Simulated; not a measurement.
# Ru4Hf2, PBE0: a self-consistent calculation at fixed positions

Program: an electronic-structure code (development build), plane waves with its own PAW datasets. The cell is a known structure type with other elements put in, at an estimated volume. It was generated, and needn't be a real material.

## Input

Lengths are in Å, energies in eV and positions fractional. Keys for the starting density, mixing and convergence are left out.

```yaml
crystal:
  lattice:
    - [0.0, 3.631976, 3.631976]
    - [3.631976, 0.0, 3.631976]
    - [3.631976, 3.631976, 0.0]
  atoms:
    - { symbol: Ru, position: [0.625, 0.625, 0.625], spin: 2.0 }
    - { symbol: Ru, position: [0.125, 0.625, 0.625], spin: 2.0 }
    - { symbol: Ru, position: [0.625, 0.625, 0.125], spin: 2.0 }
    - { symbol: Ru, position: [0.625, 0.125, 0.625], spin: 2.0 }
    - { symbol: Hf, position: [0.0, 0.0, 0.0], spin: 0.0 }
    - { symbol: Hf, position: [0.25, 0.25, 0.25], spin: 0.0 }
kpoints:
  mp_grid: { grid: [4, 4, 4], shift: [0, 0, 0] }
magnetization:
  spin_polarized: true
scf:
  occupations: { method: gaussian, width: 0.0321 }
hamiltonian:
  pseudopotentials: { kind: paw }
  xc: pbe0
basis:
  ecutwfc: 420
```

## Result

- Free energy: -54959.9070 eV per cell, -9159.9845 eV per atom (its zero depends on the PAW datasets)
- Energy extrapolated to zero smearing: -54959.9067 eV per cell
- Valence electrons: 116
- k-points at the start of the run: 8
- Spin: collinear
- Total spin moment of the cell: about -1.9 μB

Electrons near each atom are the smooth valence density's integral over a sphere (radii in Å: Ru 1.40, Hf 1.40). The spheres may overlap, only waves up to 11 Å⁻¹ are summed, and the values aren't ionic charges. The spin moments are the program's own, from other spheres that don't overlap.

| Atom | Electrons | Spin moment, μB |
|---|---|---|
| Ru 1 | 15.52 | -0.51 |
| Ru 2 | 15.52 | -0.51 |
| Ru 3 | 15.52 | -0.51 |
| Ru 4 | 15.52 | -0.51 |
| Hf 5 | 23.92 | 0.07 |
| Hf 6 | 23.92 | 0.07 |

Long-wave Fourier components of the smooth valence density, as its integral over the cell times exp(-iG·r), in electrons:

| h k l | d, Å | Re | Im |
|---|---|---|---|
| 1 1 1 | 4.194 | 3.40 | 3.40 |
| 0 1 0 | 4.194 | 3.40 | -3.40 |
| 1 0 0 | 4.194 | 3.40 | -3.40 |
| 0 0 1 | 4.194 | 3.40 | -3.40 |
| 1 1 2 | 2.568 | 30.8 | 0.00 |
| 1 2 1 | 2.568 | 30.8 | 0.00 |
| 1 -1 0 | 2.568 | 30.8 | 0.00 |
| 2 1 1 | 2.568 | 30.8 | 0.00 |
| 0 1 -1 | 2.568 | 30.8 | 0.00 |
| 1 0 -1 | 2.568 | 30.8 | 0.00 |
| 0 2 1 | 2.190 | 22.7 | 22.7 |
| 1 2 2 | 2.190 | 22.7 | -22.7 |
| 2 0 1 | 2.190 | 22.7 | 22.7 |
| 2 1 2 | 2.190 | 22.7 | -22.7 |

This state isn't known to be the ground state.
